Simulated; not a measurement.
# Bi6Ba4, LDA: a self-consistent calculation at fixed positions

Program: an electronic-structure code (development build), plane waves with its own PAW datasets. The cell is a slab in vacuum. It was generated, and needn't be a real material.

## Input

Lengths are in Å, energies in eV and positions fractional. Keys for the starting density, mixing and convergence are left out.

```yaml
crystal:
  lattice:
    - [4.821986, 0.0, 0.0]
    - [2.427082, 6.399796, 0.0]
    - [0.0, 0.0, 27.00853901]
  atoms:
    - { symbol: Bi, position: [0.811528, 0.887193, 0.38547068] }
    - { symbol: Bi, position: [0.424557, 0.661372, 0.61550133] }
    - { symbol: Bi, position: [0.426252, 0.665267, 0.31471528] }
    - { symbol: Bi, position: [0.041041, 0.43641, 0.5486989] }
    - { symbol: Bi, position: [0.184613, 0.124078, 0.45319132] }
    - { symbol: Bi, position: [0.825339, 0.897516, 0.68528472] }
    - { symbol: Ba, position: [0.14413, 0.220408, 0.32278522] }
    - { symbol: Ba, position: [0.753958, 0.007057, 0.55120068] }
    - { symbol: Ba, position: [0.490306, 0.556059, 0.44386409] }
    - { symbol: Ba, position: [0.092983, 0.329983, 0.68006762] }
kpoints:
  mp_grid: { grid: [4, 3, 1], shift: [0.0, 0.5, 0.0] }
magnetization:
  spin_polarized: false
scf:
  occupations: { method: gaussian, width: 0.0239 }
  lower_state_search: "off"
hamiltonian:
  pseudopotentials: { kind: paw }
  xc: lda
efield:
  axis: 3
  dipole_correction: true
basis:
  ecutwfc: 420
```

## Result

- Free energy: -95639.6041 eV per cell, -9563.9604 eV per atom (its zero depends on the PAW datasets)
- Energy extrapolated to zero smearing: -95639.6041 eV per cell
- Valence electrons: 130
- k-points at the start of the run: 7
- Spin: not polarised

Electrons near each atom are the smooth valence density's integral over a sphere (radii in Å: Bi 1.40, Ba 1.40). The spheres may overlap, only waves up to 11 Å⁻¹ are summed, and the values aren't ionic charges.

| Atom | Electrons |
|---|---|
| Bi 1 | 12.82 |
| Bi 2 | 12.81 |
| Bi 3 | 12.86 |
| Bi 4 | 12.91 |
| Bi 5 | 12.92 |
| Bi 6 | 12.85 |
| Ba 7 | 7.34 |
| Ba 8 | 7.35 |
| Ba 9 | 7.36 |
| Ba 10 | 7.34 |

Long-wave Fourier components of the smooth valence density, as its integral over the cell times exp(-iG·r), in electrons:

| h k l | d, Å | Re | Im |
|---|---|---|---|
| 0 0 1 | 27.009 | -89.6 | 0.03 |
| 0 0 2 | 13.504 | 10.6 | 0.35 |
| 0 0 3 | 9.003 | 32.1 | -0.72 |
| 0 0 4 | 6.752 | -17.5 | 0.44 |
| 0 1 0 | 6.400 | 2.32 | 12.6 |
| 0 1 1 | 6.227 | -0.16 | -5.67 |
| 0 1 -1 | 6.227 | -1.38 | -3.23 |
| 0 1 2 | 5.783 | -1.04 | -1.39 |
| 0 1 -2 | 5.783 | -3.24 | -22.4 |
| 0 0 5 | 5.402 | -10.9 | 0.31 |
| 0 1 3 | 5.216 | -0.28 | 0.14 |
| 0 1 -3 | 5.216 | 7.00 | 42.9 |
| 0 1 4 | 4.645 | 1.65 | 1.47 |
| 0 1 -4 | 4.645 | -5.61 | -38.6 |

This state isn't known to be the ground state.
